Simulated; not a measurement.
# Eu4Si4Co4, a composed functional: a self-consistent calculation at fixed positions

Program: an electronic-structure code (development build), plane waves with its own PAW datasets. The cell is a known structure type with other elements put in, at an estimated volume. It was generated, and needn't be a real material.

## Input

Lengths are in Å, energies in eV and positions fractional. Keys for the starting density, mixing and convergence are left out.

```yaml
crystal:
  lattice:
    - [7.551586, 0.0, 0.0]
    - [0.0, 4.531662, 0.0]
    - [0.0, 0.0, 8.173187]
  atoms:
    - { symbol: Eu, position: [0.01061, 0.25, 0.69129] }
    - { symbol: Eu, position: [0.48939, 0.75, 0.19129] }
    - { symbol: Eu, position: [0.51061, 0.25, 0.80871] }
    - { symbol: Eu, position: [0.98939, 0.75, 0.30871] }
    - { symbol: Si, position: [0.27654, 0.25, 0.39392] }
    - { symbol: Si, position: [0.22346, 0.75, 0.89392] }
    - { symbol: Si, position: [0.77654, 0.25, 0.10608] }
    - { symbol: Si, position: [0.72346, 0.75, 0.60608] }
    - { symbol: Co, position: [0.15234, 0.25, 0.06949] }
    - { symbol: Co, position: [0.34766, 0.75, 0.56949] }
    - { symbol: Co, position: [0.65234, 0.25, 0.43051] }
    - { symbol: Co, position: [0.84766, 0.75, 0.93051] }
kpoints:
  mp_grid: { grid: [3, 4, 3], shift: [0.5, 0.0, 0.5] }
magnetization:
  spin_polarized: false
scf:
  occupations: { method: methfessel_paxton, width: 0.1924 }
  lower_state_search: "off"
hamiltonian:
  pseudopotentials: { kind: paw }
  xc: { exchange: { b88: 0.68, rpbe: 0.32 }, correlation: lda }
basis:
  ecutwfc: 420
```

## Result

- Free energy: -58683.8112 eV per cell, -4890.3176 eV per atom (its zero depends on the PAW datasets)
- Energy extrapolated to zero smearing: -58683.7919 eV per cell
- Valence electrons: 152
- k-points at the start of the run: 12
- Spin: not polarised

Electrons near each atom are the smooth valence density's integral over a sphere (radii in Å: Eu 1.40, Si 1.40, Co 1.39). The spheres may overlap, only waves up to 11 Å⁻¹ are summed, and the values aren't ionic charges.

| Atom | Electrons |
|---|---|
| Eu 1 | 14.69 |
| Eu 2 | 14.69 |
| Eu 3 | 14.69 |
| Eu 4 | 14.69 |
| Si 5 | 3.11 |
| Si 6 | 3.11 |
| Si 7 | 3.11 |
| Si 8 | 3.11 |
| Co 9 | 16.23 |
| Co 10 | 16.23 |
| Co 11 | 16.23 |
| Co 12 | 16.23 |

Long-wave Fourier components of the smooth valence density, as its integral over the cell times exp(-iG·r), in electrons:

| h k l | d, Å | Re | Im |
|---|---|---|---|
| 1 0 1 | 5.546 | 13.8 | 0.00 |
| 1 0 -1 | 5.546 | 13.8 | 0.00 |
| 0 0 2 | 4.087 | 3.15 | 0.00 |
| 0 1 1 | 3.963 | 15.1 | 0.00 |
| 0 1 -1 | 3.963 | -15.1 | 0.00 |
| 2 0 0 | 3.776 | 19.5 | 0.00 |
| 1 0 2 | 3.594 | -29.9 | 0.00 |
| 1 0 -2 | 3.594 | 29.9 | 0.00 |
| 1 1 1 | 3.509 | -34.3 | 0.00 |
| 1 1 -1 | 3.509 | -34.3 | 0.00 |
| 1 -1 1 | 3.509 | 34.3 | 0.00 |
| 1 -1 -1 | 3.509 | 34.3 | 0.00 |
| 2 0 1 | 3.428 | -14.8 | 0.00 |
| 2 0 -1 | 3.428 | 14.8 | 0.00 |

A later search on this cell and these settings reached a state 25 meV per atom lower, so the state above isn't the ground state.
